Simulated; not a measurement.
# CH3Cl, PBE: a self-consistent calculation at fixed positions

Program: an electronic-structure code (development build), plane waves with its own PAW datasets. The system is an isolated atom, molecule or cluster in a periodic box.

## Input

Lengths are in Å, energies in eV and positions fractional. Keys for the starting density, mixing and convergence are left out.

```yaml
crystal:
  lattice:
    - [10.740105, 0.0, 0.0]
    - [0.0, 10.862878, 0.0]
    - [0.0, 0.0, 11.359798]
  atoms:
    - { symbol: C, position: [0.511150353, 0.508078133, 0.447204406] }
    - { symbol: H, position: [0.430837095, 0.483859091, 0.423316664] }
    - { symbol: Cl, position: [0.48357965, 0.564464882, 0.592665664] }
    - { symbol: H, position: [0.569162905, 0.42596775, 0.461723339] }
    - { symbol: H, position: [0.561616469, 0.57403225, 0.407334336] }
kpoints:
  mp_grid: { grid: [1, 1, 1], shift: [0.0, 0.0, 0.0] }
magnetization:
  spin_polarized: false
scf:
  occupations: { method: fixed }
  lower_state_search: "off"
hamiltonian:
  pseudopotentials: { kind: paw }
  xc: pbe
basis:
  ecutwfc: 420
```

## Result

- Free energy: -1378.4897 eV per cell, -275.6979 eV per atom (its zero depends on the PAW datasets)
- Valence electrons: 14
- k-points at the start of the run: 1
- Spin: not polarised

Electrons near each atom are the smooth valence density's integral over a sphere (radii in Å: C 1.06, H 0.66, Cl 1.28). The spheres may overlap, only waves up to 11 Å⁻¹ are summed, and the values aren't ionic charges.

| Atom | Electrons |
|---|---|
| C 1 | 4.72 |
| H 2 | 1.09 |
| Cl 3 | 6.34 |
| H 4 | 0.86 |
| H 5 | 0.99 |

Long-wave Fourier components of the smooth valence density, as its integral over the cell times exp(-iG·r), in electrons:

| h k l | d, Å | Re | Im |
|---|---|---|---|
| 0 0 1 | 11.360 | -11.8 | 1.38 |
| 0 1 0 | 10.863 | -12.6 | 2.77 |
| 1 0 0 | 10.740 | -13.1 | -0.09 |
| 0 1 1 | 7.851 | 9.38 | -3.22 |
| 0 1 -1 | 7.851 | 11.9 | -1.15 |
| 1 0 1 | 7.804 | 11.5 | -1.30 |
| 1 0 -1 | 7.804 | 10.5 | 1.32 |
| 1 1 0 | 7.637 | 12.0 | -2.53 |
| 1 -1 0 | 7.637 | 11.5 | 2.69 |
| 1 1 1 | 6.338 | -9.43 | 3.21 |
| 1 1 -1 | 6.338 | -10.8 | 0.88 |
| 1 -1 1 | 6.338 | -11.4 | -1.26 |
| 1 -1 -1 | 6.338 | -8.08 | -2.87 |
| 0 0 2 | 5.680 | 6.55 | -1.46 |

This state isn't known to be the ground state.
